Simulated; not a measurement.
# Cu2S2Fe2O2, PBEsol: a self-consistent calculation at fixed positions

Program: an electronic-structure code (development build), plane waves with its own PAW datasets. The cell matches entry 7129253 of the Crystallography Open Database, at 1.043 times its volume per atom.

## Input

Lengths are in Å, energies in eV and positions fractional. Keys for the starting density, mixing and convergence are left out.

```yaml
crystal:
  lattice:
    - [3.876238, 0.0, 0.0]
    - [0.0, 3.876238, 0.0]
    - [0.0, 0.0, 8.76791]
  atoms:
    - { symbol: Cu, position: [0.75, 0.25, 0.5] }
    - { symbol: Cu, position: [0.25, 0.75, 0.5] }
    - { symbol: S, position: [0.25, 0.25, 0.3442] }
    - { symbol: S, position: [0.75, 0.75, 0.6558] }
    - { symbol: Fe, position: [0.25, 0.75, 0.0] }
    - { symbol: Fe, position: [0.75, 0.25, 0.0] }
    - { symbol: O, position: [0.25, 0.25, 0.9256] }
    - { symbol: O, position: [0.75, 0.75, 0.0744] }
kpoints:
  mp_grid: { grid: [5, 5, 2], shift: [0.0, 0.0, 0.0] }
magnetization:
  spin_polarized: false
scf:
  occupations: { method: gaussian, width: 0.1644 }
  lower_state_search: "off"
hamiltonian:
  pseudopotentials: { kind: paw }
  xc: pbesol
basis:
  ecutwfc: 420
```

## Result

- Free energy: -24962.0468 eV per cell, -3120.2559 eV per atom (its zero depends on the PAW datasets)
- Energy extrapolated to zero smearing: -24961.9521 eV per cell
- Valence electrons: 94
- k-points at the start of the run: 12
- Spin: not polarised

Electrons near each atom are the smooth valence density's integral over a sphere (radii in Å: Cu 1.40, S 1.32, Fe 1.40, O 0.95). The spheres may overlap, only waves up to 11 Å⁻¹ are summed, and the values aren't ionic charges.

| Atom | Electrons |
|---|---|
| Cu 1 | 18.63 |
| Cu 2 | 18.63 |
| S 3 | 5.25 |
| S 4 | 5.25 |
| Fe 5 | 15.61 |
| Fe 6 | 15.61 |
| O 7 | 5.54 |
| O 8 | 5.54 |

Long-wave Fourier components of the smooth valence density, as its integral over the cell times exp(-iG·r), in electrons:

| h k l | d, Å | Re | Im |
|---|---|---|---|
| 0 0 1 | 8.768 | -1.92 | 0.00 |
| 0 0 2 | 4.384 | 62.6 | 0.00 |
| 0 1 1 | 3.545 | -1.05 | 0.00 |
| 0 1 -1 | 3.545 | 1.05 | 0.00 |
| 1 0 1 | 3.545 | -1.05 | 0.00 |
| 1 0 -1 | 3.545 | 1.05 | 0.00 |
| 0 0 3 | 2.923 | -0.21 | 0.00 |
| 0 1 2 | 2.904 | 11.4 | 0.00 |
| 0 1 -2 | 2.904 | -11.4 | 0.00 |
| 1 0 2 | 2.904 | 11.4 | 0.00 |
| 1 0 -2 | 2.904 | -11.4 | 0.00 |
| 1 1 0 | 2.741 | 36.8 | 0.00 |
| 1 -1 0 | 2.741 | -36.8 | 0.00 |
| 1 1 1 | 2.616 | -11.1 | 0.00 |

This state isn't known to be the ground state.
